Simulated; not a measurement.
# As8Li24, a composed functional: a self-consistent calculation at fixed positions

Program: an electronic-structure code (development build), plane waves with its own PAW datasets. The cell is strained, with displaced atoms. It was generated, and needn't be a real material.

## Input

Lengths are in Å, energies in eV and positions fractional. Keys for the starting density, mixing and convergence are left out.

```yaml
crystal:
  lattice:
    - [4.300396, 7.658811, 0.040624]
    - [-4.371429, 7.699822, -0.17166]
    - [2.339158, 3.762064, 7.611346]
  atoms:
    - { symbol: As, position: [0.029561, 0.14653, 0.260621] }
    - { symbol: As, position: [0.041598, 0.679302, 0.230915] }
    - { symbol: As, position: [0.538717, 0.173011, 0.249038] }
    - { symbol: As, position: [0.560262, 0.639464, 0.238843] }
    - { symbol: As, position: [0.44382, 0.328315, 0.740266] }
    - { symbol: As, position: [0.446144, 0.852822, 0.742247] }
    - { symbol: As, position: [0.948366, 0.335106, 0.752293] }
    - { symbol: As, position: [0.953891, 0.834081, 0.767817] }
    - { symbol: Li, position: [0.362764, 0.998381, 0.2683] }
    - { symbol: Li, position: [0.378239, 0.505538, 0.243182] }
    - { symbol: Li, position: [0.875268, 0.005687, 0.254036] }
    - { symbol: Li, position: [0.867067, 0.49323, 0.250792] }
    - { symbol: Li, position: [0.119577, 0.996749, 0.762698] }
    - { symbol: Li, position: [0.133134, 0.50202, 0.728199] }
    - { symbol: Li, position: [0.605714, 0.010389, 0.751962] }
    - { symbol: Li, position: [0.621588, 0.501809, 0.736165] }
    - { symbol: Li, position: [0.353582, 0.198171, 0.589122] }
    - { symbol: Li, position: [0.377321, 0.65558, 0.606153] }
    - { symbol: Li, position: [0.854354, 0.168341, 0.593073] }
    - { symbol: Li, position: [0.875114, 0.646522, 0.604809] }
    - { symbol: Li, position: [0.260784, 0.35088, 0.098934] }
    - { symbol: Li, position: [0.29731, 0.814816, 0.102328] }
    - { symbol: Li, position: [0.774441, 0.320567, 0.112998] }
    - { symbol: Li, position: [0.79052, 0.862207, 0.093036] }
    - { symbol: Li, position: [0.21697, 0.166391, 0.888762] }
    - { symbol: Li, position: [0.228544, 0.694492, 0.89043] }
    - { symbol: Li, position: [0.72012, 0.166853, 0.892406] }
    - { symbol: Li, position: [0.709388, 0.676177, 0.907969] }
    - { symbol: Li, position: [0.122594, 0.329635, 0.412284] }
    - { symbol: Li, position: [0.145111, 0.823747, 0.386409] }
    - { symbol: Li, position: [0.63744, 0.316778, 0.41067] }
    - { symbol: Li, position: [0.640692, 0.810102, 0.4143] }
kpoints:
  mp_grid: { grid: [3, 3, 3], shift: [0.0, 0.5, 0.0] }
magnetization:
  spin_polarized: false
scf:
  occupations: { method: fermi_dirac }
  lower_state_search: "off"
hamiltonian:
  pseudopotentials: { kind: paw }
  xc: { exchange: { rpw86: 0.61, b88: 0.39 }, correlation: pbe }
basis:
  ecutwfc: 420
```

## Result

- Free energy: -43998.2002 eV per cell, -1374.9438 eV per atom (its zero depends on the PAW datasets)
- Energy extrapolated to zero smearing: -43998.1997 eV per cell
- Valence electrons: 192
- k-points at the start of the run: 14
- Spin: not polarised

Electrons near each atom are the smooth valence density's integral over a sphere (radii in Å: As 1.40, Li 1.40). The spheres may overlap, only waves up to 11 Å⁻¹ are summed, and the values aren't ionic charges.

| Atom | Electrons |
|---|---|
| As 1 | 14.21 |
| As 2 | 14.18 |
| As 3 | 14.18 |
| As 4 | 14.20 |
| As 5 | 14.23 |
| As 6 | 14.21 |
| As 7 | 14.18 |
| As 8 | 14.16 |
| Li 9 | 2.74 |
| Li 10 | 2.94 |
| Li 11 | 3.06 |
| Li 12 | 2.86 |
| Li 13 | 2.96 |
| Li 14 | 2.93 |
| Li 15 | 2.88 |
| Li 16 | 2.79 |
| Li 17 | 2.86 |
| Li 18 | 2.75 |
| Li 19 | 2.77 |
| Li 20 | 2.68 |
| Li 21 | 2.67 |
| Li 22 | 2.79 |
| Li 23 | 2.84 |
| Li 24 | 2.84 |
| Li 25 | 2.77 |
| Li 26 | 2.84 |
| Li 27 | 2.75 |
| Li 28 | 2.73 |
| Li 29 | 2.71 |
| Li 30 | 2.75 |
| Li 31 | 2.88 |
| Li 32 | 2.74 |

Long-wave Fourier components of the smooth valence density, as its integral over the cell times exp(-iG·r), in electrons:

| h k l | d, Å | Re | Im |
|---|---|---|---|
| 0 0 1 | 7.583 | 0.86 | 0.40 |
| 0 1 0 | 7.574 | 1.26 | -1.64 |
| 1 1 0 | 6.898 | 4.72 | 1.75 |
| 1 0 1 | 6.830 | 6.67 | 0.06 |
| 1 1 1 | 6.804 | 1.90 | -4.55 |
| 1 0 0 | 6.645 | 0.73 | 1.10 |
| 0 1 -1 | 5.502 | -0.48 | 3.89 |
| 0 1 1 | 5.226 | 1.34 | 6.61 |
| 2 1 1 | 4.390 | -0.24 | 2.17 |
| 1 2 0 | 4.293 | 1.53 | 1.37 |
| 1 0 2 | 4.263 | -1.79 | 5.92 |
| 1 1 -1 | 4.256 | 0.25 | 9.36 |
| 1 -1 1 | 4.221 | -2.26 | -5.92 |
| 1 2 1 | 4.202 | -2.32 | 2.81 |

This state isn't known to be the ground state.
